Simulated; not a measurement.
# Cu2Te2, r2SCAN: a self-consistent calculation at fixed positions

Program: an electronic-structure code (development build), plane waves with its own PAW datasets. The cell is strained, with displaced atoms. It was generated, and needn't be a real material.

## Input

Lengths are in Å, energies in eV and positions fractional. Keys for the starting density, mixing and convergence are left out.

```yaml
crystal:
  lattice:
    - [3.058567, 0.004777, 0.00233]
    - [0.006195, 3.952005, -0.001786]
    - [0.005156, -0.003048, 6.760656]
  atoms:
    - { symbol: Cu, position: [0.001794, 0.481337, 0.451162] }
    - { symbol: Cu, position: [0.485138, 0.99081, 0.574112] }
    - { symbol: Te, position: [0.036269, 0.993547, 0.209042] }
    - { symbol: Te, position: [0.500823, 0.563511, 0.815777] }
kpoints:
  mp_grid: { grid: [6, 5, 3], shift: [0.0, 0.5, 0.5] }
magnetization:
  spin_polarized: false
scf:
  occupations: { method: fermi_dirac }
  lower_state_search: "off"
hamiltonian:
  pseudopotentials: { kind: paw }
  xc: r2scan
basis:
  ecutwfc: 500
```

## Result

- Free energy: -27251.7508 eV per cell, -6812.9377 eV per atom (its zero depends on the PAW datasets)
- Energy extrapolated to zero smearing: -27251.7239 eV per cell
- Valence electrons: 70
- k-points at the start of the run: 46
- Spin: not polarised

Electrons near each atom are the smooth valence density's integral over a sphere (radii in Å: Cu 1.40, Te 1.40). The spheres may overlap, only waves up to 11 Å⁻¹ are summed, and the values aren't ionic charges.

| Atom | Electrons |
|---|---|
| Cu 1 | 18.63 |
| Cu 2 | 18.70 |
| Te 3 | 14.14 |
| Te 4 | 14.11 |

Long-wave Fourier components of the smooth valence density, as its integral over the cell times exp(-iG·r), in electrons:

| h k l | d, Å | Re | Im |
|---|---|---|---|
| 0 0 1 | 6.761 | -23.8 | 1.91 |
| 0 1 0 | 3.952 | 0.97 | 3.93 |
| 0 1 -1 | 3.413 | 3.87 | 9.81 |
| 0 1 1 | 3.410 | -4.58 | -4.57 |
| 0 0 2 | 3.380 | 5.66 | -0.96 |
| 1 0 0 | 3.059 | -0.18 | -3.66 |
| 1 0 1 | 2.788 | -3.68 | -26.1 |
| 1 0 -1 | 2.785 | -0.83 | 27.8 |
| 0 1 -2 | 2.570 | -4.33 | 24.7 |
| 0 1 2 | 2.568 | -5.47 | -31.2 |
| 1 1 0 | 2.422 | -11.4 | -7.78 |
| 1 -1 0 | 2.415 | -11.6 | 2.14 |
| 1 1 1 | 2.281 | 29.1 | -1.04 |
| 1 1 -1 | 2.280 | 25.6 | 4.09 |

This state isn't known to be the ground state.
